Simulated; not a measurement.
# Sm2Cs2Se6Zn2, r2SCAN: a self-consistent calculation at fixed positions

Program: an electronic-structure code (development build), plane waves with its own PAW datasets. The cell matches entry 4317670 of the Crystallography Open Database, at 0.982 times its volume per atom.

## Input

Lengths are in Å, energies in eV and positions fractional. Keys for the starting density, mixing and convergence are left out.

```yaml
crystal:
  lattice:
    - [4.1675, 0.0, 0.0]
    - [2.08375, -7.827665, 0.0]
    - [0.0, 0.0, -11.033167]
  atoms:
    - { symbol: Sm, position: [0.0, 0.0, 0.0] }
    - { symbol: Sm, position: [0.0, 0.0, 0.5] }
    - { symbol: Cs, position: [0.74053, 0.51894, 0.75] }
    - { symbol: Cs, position: [0.25947, 0.48106, 0.25] }
    - { symbol: Se, position: [0.37981, 0.24038, 0.93795] }
    - { symbol: Se, position: [0.62019, 0.75962, 0.43795] }
    - { symbol: Se, position: [0.62019, 0.75962, 0.06205] }
    - { symbol: Se, position: [0.37981, 0.24038, 0.56205] }
    - { symbol: Se, position: [0.05473, 0.89054, 0.75] }
    - { symbol: Se, position: [0.94527, 0.10946, 0.25] }
    - { symbol: Zn, position: [0.45985, 0.0803, 0.75] }
    - { symbol: Zn, position: [0.54015, 0.9197, 0.25] }
kpoints:
  mp_grid: { grid: [5, 3, 2], shift: [0.0, 0.0, 0.5] }
magnetization:
  spin_polarized: false
scf:
  occupations: { method: fermi_dirac }
  lower_state_search: standard
hamiltonian:
  pseudopotentials: { kind: paw }
  xc: r2scan
basis:
  ecutwfc: 500
```

## Result

- Free energy: -67417.2908 eV per cell, -5618.1076 eV per atom (its zero depends on the PAW datasets)
- Energy extrapolated to zero smearing: -67417.0795 eV per cell
- Valence electrons: 170
- k-points at the start of the run: 8
- Spin: not polarised

Electrons near each atom are the smooth valence density's integral over a sphere (radii in Å: Sm 1.40, Cs 1.40, Se 1.40, Zn 1.40). The spheres may overlap, only waves up to 11 Å⁻¹ are summed, and the values aren't ionic charges.

| Atom | Electrons |
|---|---|
| Sm 1 | 13.62 |
| Sm 2 | 13.62 |
| Cs 3 | 6.68 |
| Cs 4 | 6.68 |
| Se 5 | 15.13 |
| Se 6 | 15.13 |
| Se 7 | 15.13 |
| Se 8 | 15.13 |
| Se 9 | 15.19 |
| Se 10 | 15.19 |
| Zn 11 | 11.35 |
| Zn 12 | 11.35 |

Long-wave Fourier components of the smooth valence density, as its integral over the cell times exp(-iG·r), in electrons:

| h k l | d, Å | Re | Im |
|---|---|---|---|
| 0 1 0 | 7.828 | 60.2 | 0.00 |
| 0 1 1 | 6.384 | 12.6 | 0.00 |
| 0 1 -1 | 6.384 | -12.6 | 0.00 |
| 0 0 2 | 5.517 | 4.21 | 0.00 |
| 0 1 2 | 4.509 | -2.05 | 0.00 |
| 0 1 -2 | 4.509 | -2.05 | 0.00 |
| 1 0 0 | 4.027 | -10.6 | 0.00 |
| 1 1 0 | 4.027 | -10.6 | 0.00 |
| 0 2 0 | 3.914 | -5.13 | 0.00 |
| 1 0 1 | 3.783 | 17.4 | 0.00 |
| 1 0 -1 | 3.783 | -17.4 | 0.00 |
| 1 1 1 | 3.783 | -17.4 | 0.00 |
| 1 1 -1 | 3.783 | 17.4 | 0.00 |
| 0 2 1 | 3.689 | -4.24 | 0.00 |

This state isn't known to be the ground state.
